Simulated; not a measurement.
# SnSe4CuIrZn, BLYP: a self-consistent calculation at fixed positions

Program: an electronic-structure code (development build), plane waves with its own PAW datasets. The cell is a crystal's, with a point defect. It was generated, and needn't be a real material.

## Input

Lengths are in Å, energies in eV and positions fractional. Keys for the starting density, mixing and convergence are left out.

```yaml
crystal:
  lattice:
    - [0.164713, 5.618329, -0.045243]
    - [5.511003, 0.164713, 0.055537]
    - [2.78251, 2.936611, -5.69714]
  atoms:
    - { symbol: Sn, position: [0.50171, 0.507521, 0.9909] }
    - { symbol: Se, position: [0.632386, 0.631845, 0.25861] }
    - { symbol: Se, position: [0.372334, 0.896792, 0.73634] }
    - { symbol: Se, position: [0.108571, 0.099645, 0.271892] }
    - { symbol: Se, position: [0.890994, 0.379545, 0.733794] }
    - { symbol: Cu, position: [0.741854, 0.233967, 0.505836] }
    - { symbol: Ir, position: [0.238332, 0.751919, 0.499124] }
    - { symbol: Zn, position: [0.009704, 0.996936, 0.997565] }
kpoints:
  mp_grid: { grid: [4, 4, 3], shift: [0.0, 0.0, 0.5] }
magnetization:
  spin_polarized: false
scf:
  occupations: { method: fermi_dirac, width: 0.048 }
  lower_state_search: "off"
hamiltonian:
  pseudopotentials: { kind: paw }
  xc: blyp
basis:
  ecutwfc: 420
```

## Result

- Free energy: -49884.7232 eV per cell, -6235.5904 eV per atom (its zero depends on the PAW datasets)
- Energy extrapolated to zero smearing: -49884.7042 eV per cell
- Valence electrons: 126
- k-points at the start of the run: 26
- Spin: not polarised

Electrons near each atom are the smooth valence density's integral over a sphere (radii in Å: Sn 1.40, Se 1.40, Cu 1.40, Ir 1.40, Zn 1.40). The spheres may overlap, only waves up to 11 Å⁻¹ are summed, and the values aren't ionic charges.

| Atom | Electrons |
|---|---|
| Sn 1 | 12.43 |
| Se 2 | 15.26 |
| Se 3 | 15.34 |
| Se 4 | 15.38 |
| Se 5 | 15.33 |
| Cu 6 | 18.73 |
| Ir 7 | 16.21 |
| Zn 8 | 11.50 |

Long-wave Fourier components of the smooth valence density, as its integral over the cell times exp(-iG·r), in electrons:

| h k l | d, Å | Re | Im |
|---|---|---|---|
| 0 0 1 | 5.701 | -15.1 | 1.39 |
| 1 0 1 | 5.068 | -0.13 | -3.85 |
| 1 0 0 | 5.001 | 1.84 | 3.01 |
| 0 1 0 | 4.996 | 3.92 | -1.46 |
| 0 1 1 | 4.917 | 0.37 | 3.48 |
| 1 1 1 | 4.051 | -8.78 | -3.53 |
| 1 -1 0 | 3.817 | -8.88 | -2.39 |
| 1 1 0 | 3.307 | 42.6 | -43.5 |
| 1 1 2 | 3.297 | 44.5 | 48.2 |
| 1 -1 1 | 3.210 | 43.0 | -44.9 |
| 1 0 2 | 3.171 | 0.89 | 4.02 |
| 0 1 -1 | 3.158 | -5.43 | 6.48 |
| 1 -1 -1 | 3.135 | 42.0 | 44.1 |
| 1 0 -1 | 3.122 | -2.38 | -3.84 |

This state isn't known to be the ground state.
